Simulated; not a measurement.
# Gd4In2Ge4, a composed functional: a self-consistent calculation at fixed positions

Program: an electronic-structure code (development build), plane waves with its own PAW datasets. The cell is strained, with displaced atoms. It was generated, and needn't be a real material.

## Input

Lengths are in Å, energies in eV and positions fractional. Keys for the starting density, mixing and convergence are left out.

```yaml
crystal:
  lattice:
    - [7.525568, 0.106404, 0.005339]
    - [0.106404, 7.189623, -0.098575]
    - [0.003077, -0.056807, 4.115653]
  atoms:
    - { symbol: Gd, position: [0.172121, 0.678302, 0.493051] }
    - { symbol: Gd, position: [0.322426, 0.189763, 0.482355] }
    - { symbol: Gd, position: [0.818725, 0.331637, 0.456279] }
    - { symbol: Gd, position: [0.694008, 0.821116, 0.499539] }
    - { symbol: In, position: [0.003268, 0.002191, 0.007302] }
    - { symbol: In, position: [0.486744, 0.50711, 0.989953] }
    - { symbol: Ge, position: [0.365629, 0.889543, 0.0242] }
    - { symbol: Ge, position: [0.133219, 0.389437, 0.994051] }
    - { symbol: Ge, position: [0.617453, 0.116642, 0.00339] }
    - { symbol: Ge, position: [0.880063, 0.634588, 0.987007] }
kpoints:
  mp_grid: { grid: [3, 3, 5], shift: [0.5, 0.5, 0.5] }
magnetization:
  spin_polarized: false
scf:
  occupations: { method: fermi_dirac }
  lower_state_search: "off"
hamiltonian:
  pseudopotentials: { kind: paw }
  xc: { exchange: { slater: 0.24, pbe: 0.76 }, correlation: pbe }
basis:
  ecutwfc: 420
```

## Result

- Free energy: -65211.5312 eV per cell, -6521.1531 eV per atom (its zero depends on the PAW datasets)
- Energy extrapolated to zero smearing: -65209.8612 eV per cell
- Valence electrons: 154
- k-points at the start of the run: 23
- Spin: not polarised

Electrons near each atom are the smooth valence density's integral over a sphere (radii in Å: Gd 1.40, In 1.40, Ge 1.40). The spheres may overlap, only waves up to 11 Å⁻¹ are summed, and the values aren't ionic charges.

| Atom | Electrons |
|---|---|
| Gd 1 | 15.93 |
| Gd 2 | 15.92 |
| Gd 3 | 15.89 |
| Gd 4 | 15.92 |
| In 5 | 11.50 |
| In 6 | 11.49 |
| Ge 7 | 13.07 |
| Ge 8 | 13.13 |
| Ge 9 | 13.07 |
| Ge 10 | 13.16 |

Long-wave Fourier components of the smooth valence density, as its integral over the cell times exp(-iG·r), in electrons:

| h k l | d, Å | Re | Im |
|---|---|---|---|
| 1 0 0 | 7.523 | 1.67 | -1.90 |
| 0 1 0 | 7.185 | -0.95 | 1.42 |
| 1 1 0 | 5.273 | -16.7 | 5.36 |
| 1 -1 0 | 5.122 | -12.4 | -2.59 |
| 0 0 1 | 4.114 | 11.8 | -6.12 |
| 2 0 0 | 3.762 | -15.0 | 2.04 |
| 0 1 -1 | 3.614 | 5.30 | 2.46 |
| 1 0 1 | 3.613 | -1.04 | -2.52 |
| 1 0 -1 | 3.607 | -1.10 | -2.87 |
| 0 2 0 | 3.593 | -9.00 | 0.70 |
| 0 1 1 | 3.529 | -1.05 | -1.38 |
| 2 1 0 | 3.373 | 3.84 | -1.05 |
| 2 -1 0 | 3.294 | -2.93 | 0.25 |
| 1 2 0 | 3.279 | -4.41 | -1.19 |

This state isn't known to be the ground state.
